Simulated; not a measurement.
# PtAuSi2Pr, PBE: a self-consistent calculation at fixed positions

Program: an electronic-structure code (development build), plane waves with its own PAW datasets. The cell is a crystal's, with a point defect. It was generated, and needn't be a real material.

## Input

Lengths are in Å, energies in eV and positions fractional. Keys for the starting density, mixing and convergence are left out.

```yaml
crystal:
  lattice:
    - [-0.063637, 4.339228, 0.071309]
    - [4.360058, -0.063637, 0.02625]
    - [2.117023, 2.053074, -4.942651]
  atoms:
    - { symbol: Pt, position: [0.755891, 0.252939, 0.502362] }
    - { symbol: Au, position: [0.247939, 0.750467, 0.502197] }
    - { symbol: Si, position: [0.383735, 0.3836, 0.226813] }
    - { symbol: Si, position: [0.611793, 0.609735, 0.778214] }
    - { symbol: Pr, position: [0.006961, 0.002693, 0.998276] }
kpoints:
  mp_grid: { grid: [5, 5, 4], shift: [0.0, 0.5, 0.5] }
magnetization:
  spin_polarized: false
scf:
  occupations: { method: fermi_dirac }
  lower_state_search: "off"
hamiltonian:
  pseudopotentials: { kind: paw }
  xc: pbe
basis:
  ecutwfc: 420
```

## Result

- Free energy: -33881.9013 eV per cell, -6776.3803 eV per atom (its zero depends on the PAW datasets)
- Energy extrapolated to zero smearing: -33881.6794 eV per cell
- Valence electrons: 58
- k-points at the start of the run: 50
- Spin: not polarised

Electrons near each atom are the smooth valence density's integral over a sphere (radii in Å: Pt 1.40, Au 1.40, Si 1.40, Pr 1.40). The spheres may overlap, only waves up to 11 Å⁻¹ are summed, and the values aren't ionic charges.

| Atom | Electrons |
|---|---|
| Pt 1 | 17.04 |
| Au 2 | 18.00 |
| Si 3 | 3.61 |
| Si 4 | 3.61 |
| Pr 5 | 10.37 |

Long-wave Fourier components of the smooth valence density, as its integral over the cell times exp(-iG·r), in electrons:

| h k l | d, Å | Re | Im |
|---|---|---|---|
| 0 0 1 | 4.989 | -20.5 | 0.53 |
| 1 0 0 | 4.027 | 5.50 | -1.25 |
| 0 1 0 | 4.013 | 4.59 | 0.66 |
| 0 1 1 | 3.975 | 4.95 | -0.92 |
| 1 0 1 | 3.929 | 4.01 | 0.62 |
| 1 -1 0 | 3.120 | -15.1 | -0.16 |
| 1 1 1 | 3.029 | -15.0 | 0.59 |
| 1 0 -1 | 2.683 | 4.86 | 0.58 |
| 1 -1 -1 | 2.663 | 24.9 | 0.10 |
| 0 1 -1 | 2.661 | 5.39 | -0.92 |
| 1 -1 1 | 2.628 | 24.5 | -0.37 |
| 1 1 0 | 2.628 | 24.4 | -0.69 |
| 0 1 2 | 2.628 | 4.94 | 0.84 |
| 1 0 2 | 2.597 | 5.40 | -0.94 |

This state isn't known to be the ground state.
